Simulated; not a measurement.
# Sr2ZnN2, PBE: a self-consistent calculation at fixed positions

Program: an electronic-structure code (development build), plane waves with its own PAW datasets. The cell is strained, with displaced atoms. It was generated, and needn't be a real material.

## Input

Lengths are in Å, energies in eV and positions fractional. Keys for the starting density, mixing and convergence are left out.

```yaml
crystal:
  lattice:
    - [0.007063, 3.925045, 0.008731]
    - [4.005179, 0.007063, -0.022535]
    - [2.043911, 1.951413, -6.727695]
  atoms:
    - { symbol: Sr, position: [0.33594, 0.372227, 0.309622] }
    - { symbol: Sr, position: [0.620412, 0.643352, 0.687261] }
    - { symbol: Zn, position: [0.960883, 0.013691, 0.993976] }
    - { symbol: "N", position: [0.141377, 0.102424, 0.707442] }
    - { symbol: "N", position: [0.863316, 0.843441, 0.298444] }
kpoints:
  mp_grid: { grid: [5, 5, 3], shift: [0.5, 0.5, 0.5] }
magnetization:
  spin_polarized: false
scf:
  occupations: { method: fermi_dirac, width: 0.0836 }
  lower_state_search: "off"
hamiltonian:
  pseudopotentials: { kind: paw }
  xc: pbe
basis:
  ecutwfc: 420
```

## Result

- Free energy: -11177.7284 eV per cell, -2235.5457 eV per atom (its zero depends on the PAW datasets)
- Energy extrapolated to zero smearing: -11177.7276 eV per cell
- Valence electrons: 42
- k-points at the start of the run: 38
- Spin: not polarised

Electrons near each atom are the smooth valence density's integral over a sphere (radii in Å: Sr 1.40, Zn 1.40, N 1.02). The spheres may overlap, only waves up to 11 Å⁻¹ are summed, and the values aren't ionic charges.

| Atom | Electrons |
|---|---|
| Sr 1 | 8.06 |
| Sr 2 | 8.07 |
| Zn 3 | 11.43 |
| N 4 | 4.64 |
| N 5 | 4.61 |

Long-wave Fourier components of the smooth valence density, as the integral over the cell of the density times exp(-iG·r), in electrons:

| h k l | d, Å | Re | Im |
|---|---|---|---|
| 0 0 1 | 6.720 | 2.01 | 0.40 |
| 0 1 1 | 3.850 | 8.26 | 0.39 |
| 0 1 0 | 3.826 | 7.27 | 0.54 |
| 1 0 0 | 3.772 | 7.14 | 1.21 |
| 1 0 1 | 3.763 | 7.94 | 1.63 |
| 0 0 2 | 3.360 | -5.46 | 0.78 |
| 0 1 2 | 3.003 | 11.0 | -1.26 |
| 0 1 -1 | 2.969 | 10.9 | -2.69 |
| 1 0 -1 | 2.959 | 10.6 | 2.80 |
| 1 0 2 | 2.946 | 10.3 | 4.38 |
| 1 1 1 | 2.808 | 22.5 | 3.28 |
| 1 -1 0 | 2.798 | 22.3 | 2.99 |
| 1 1 2 | 2.595 | 0.56 | 1.02 |
| 1 -1 -1 | 2.593 | 2.18 | 1.98 |

This state isn't known to be the ground state.
